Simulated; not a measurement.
# Mg2As2Na2, PBE with spin-orbit coupling: a self-consistent calculation at fixed positions

Program: an electronic-structure code (development build), plane waves with its own PAW datasets. The cell is a crystal's, with a point defect. It was generated, and needn't be a real material.

## Input

Lengths are in Å, energies in eV and positions fractional. Keys for the starting density, mixing and convergence are left out.

```yaml
crystal:
  lattice:
    - [4.380703, -0.009681, -0.002003]
    - [-0.009681, 4.356638, 0.035235]
    - [-0.003234, 0.056876, 7.027312]
  atoms:
    - { symbol: Mg, position: [0.282618, 0.270077, 0.245703] }
    - { symbol: As, position: [0.749586, 0.725924, 0.758455] }
    - { symbol: As, position: [0.750619, 0.191175, 0.005751] }
    - { symbol: Mg, position: [0.256093, 0.727521, 0.980747] }
    - { symbol: Na, position: [0.229655, 0.223395, 0.629112] }
    - { symbol: Na, position: [0.809902, 0.779023, 0.350255] }
kpoints:
  mp_grid: { grid: [4, 4, 3], shift: [0.0, 0.0, 0.0] }
magnetization:
  noncollinear: true
  spin_orbit: true
scf:
  occupations: { method: methfessel_paxton, width: 0.1269 }
hamiltonian:
  pseudopotentials: { kind: paw_fr }
  xc: pbe
basis:
  ecutwfc: 420
```

## Result

- Free energy: -16533.3334 eV per cell, -2755.5556 eV per atom (its zero depends on the PAW datasets)
- Energy extrapolated to zero smearing: -16533.3334 eV per cell
- Valence electrons: 68
- k-points at the start of the run: 26
- Spin: spinor wavefunctions, with every site's spin moment under 0.01 μB

Electrons near each atom are the smooth valence density's integral over a sphere (radii in Å: Mg 1.40, As 1.40, Na 1.40). The spheres may overlap, only waves up to 11 Å⁻¹ are summed, and the values aren't ionic charges.

| Atom | Electrons |
|---|---|
| Mg 1 | 9.00 |
| As 2 | 13.98 |
| As 3 | 13.96 |
| Mg 4 | 8.98 |
| Na 5 | 8.32 |
| Na 6 | 8.36 |

Long-wave Fourier components of the smooth valence density, as the integral over the cell of the density times exp(-iG·r), in electrons:

| h k l | d, Å | Re | Im |
|---|---|---|---|
| 0 0 1 | 7.027 | 13.2 | 4.52 |
| 1 0 0 | 4.381 | 1.76 | 7.75 |
| 0 1 0 | 4.356 | 3.00 | 0.74 |
| 0 1 1 | 3.729 | -8.11 | -3.16 |
| 1 0 -1 | 3.719 | 4.60 | 5.02 |
| 1 0 1 | 3.716 | -9.55 | 5.09 |
| 0 1 -1 | 3.676 | 10.6 | -0.69 |
| 0 0 2 | 3.513 | -2.77 | 1.37 |
| 1 -1 0 | 3.096 | 14.0 | 1.42 |
| 1 1 0 | 3.082 | -12.3 | 6.78 |
| 1 -1 -1 | 2.846 | -23.3 | 3.79 |
| 1 1 1 | 2.834 | 30.5 | 0.82 |
| 1 -1 1 | 2.820 | -23.1 | 7.26 |
| 1 1 -1 | 2.811 | 14.6 | 5.92 |

This state isn't known to be the ground state.
